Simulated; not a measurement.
# WOBr4, PBE: a self-consistent calculation at fixed positions

Program: an electronic-structure code (development build), plane waves with its own PAW datasets. The cell is a known structure type with other elements put in, then strained and with its atoms displaced. It was generated, and needn't be a real material.

## Input

Lengths are in Å, energies in eV and positions fractional. Keys for the starting density, mixing and convergence are left out.

```yaml
crystal:
  lattice:
    - [-0.040852, -0.098861, 4.281976]
    - [4.338668, -4.525323, 2.202555]
    - [4.421404, 4.567207, -2.289269]
  atoms:
    - { symbol: W, position: [0.979866, 0.998125, 0.013008] }
    - { symbol: O, position: [0.553176, 0.978673, 0.999247] }
    - { symbol: Br, position: [0.325474, 0.817355, 0.319784] }
    - { symbol: Br, position: [0.121958, 0.664005, 0.800723] }
    - { symbol: Br, position: [0.860901, 0.192018, 0.680181] }
    - { symbol: Br, position: [0.999992, 0.313025, 0.179594] }
kpoints:
  mp_grid: { grid: [5, 3, 3], shift: [0.5, 0.5, 0.0] }
magnetization:
  spin_polarized: false
scf:
  occupations: { method: fermi_dirac, width: 0.0513 }
  lower_state_search: "off"
hamiltonian:
  pseudopotentials: { kind: paw }
  xc: pbe
basis:
  ecutwfc: 420
```

## Result

- Free energy: -22086.8616 eV per cell, -3681.1436 eV per atom (its zero depends on the PAW datasets)
- Energy extrapolated to zero smearing: -22086.8616 eV per cell
- Valence electrons: 48
- k-points at the start of the run: 23
- Spin: not polarised

Electrons near each atom are the smooth valence density's integral over a sphere (radii in Å: W 1.40, O 0.95, Br 1.40). The spheres may overlap, only waves up to 11 Å⁻¹ are summed, and the values aren't ionic charges.

| Atom | Electrons |
|---|---|
| W 1 | 12.81 |
| O 2 | 5.61 |
| Br 3 | 6.20 |
| Br 4 | 6.09 |
| Br 5 | 6.07 |
| Br 6 | 6.26 |

Long-wave Fourier components of the smooth valence density, as the integral over the cell of the density times exp(-iG·r), in electrons:

| h k l | d, Å | Re | Im |
|---|---|---|---|
| 0 0 1 | 6.300 | 16.6 | -0.50 |
| 0 1 0 | 6.245 | 16.4 | 0.39 |
| 0 1 -1 | 4.493 | 11.9 | 2.07 |
| 0 1 1 | 4.379 | 12.0 | -1.37 |
| 1 1 -1 | 3.934 | 9.79 | 1.05 |
| 1 0 -1 | 3.873 | 9.90 | -0.32 |
| 1 1 0 | 3.815 | 9.69 | -1.94 |
| 1 0 0 | 3.795 | 11.8 | -0.45 |
| 0 0 2 | 3.150 | 3.46 | -1.83 |
| 0 2 0 | 3.122 | 3.84 | 1.02 |
| 1 1 -2 | 3.002 | 2.45 | 4.17 |
| 1 2 -1 | 2.963 | -5.98 | 6.47 |
| 1 0 -2 | 2.958 | -5.62 | 8.54 |
| 1 2 0 | 2.896 | 0.69 | 0.42 |

This state isn't known to be the ground state.
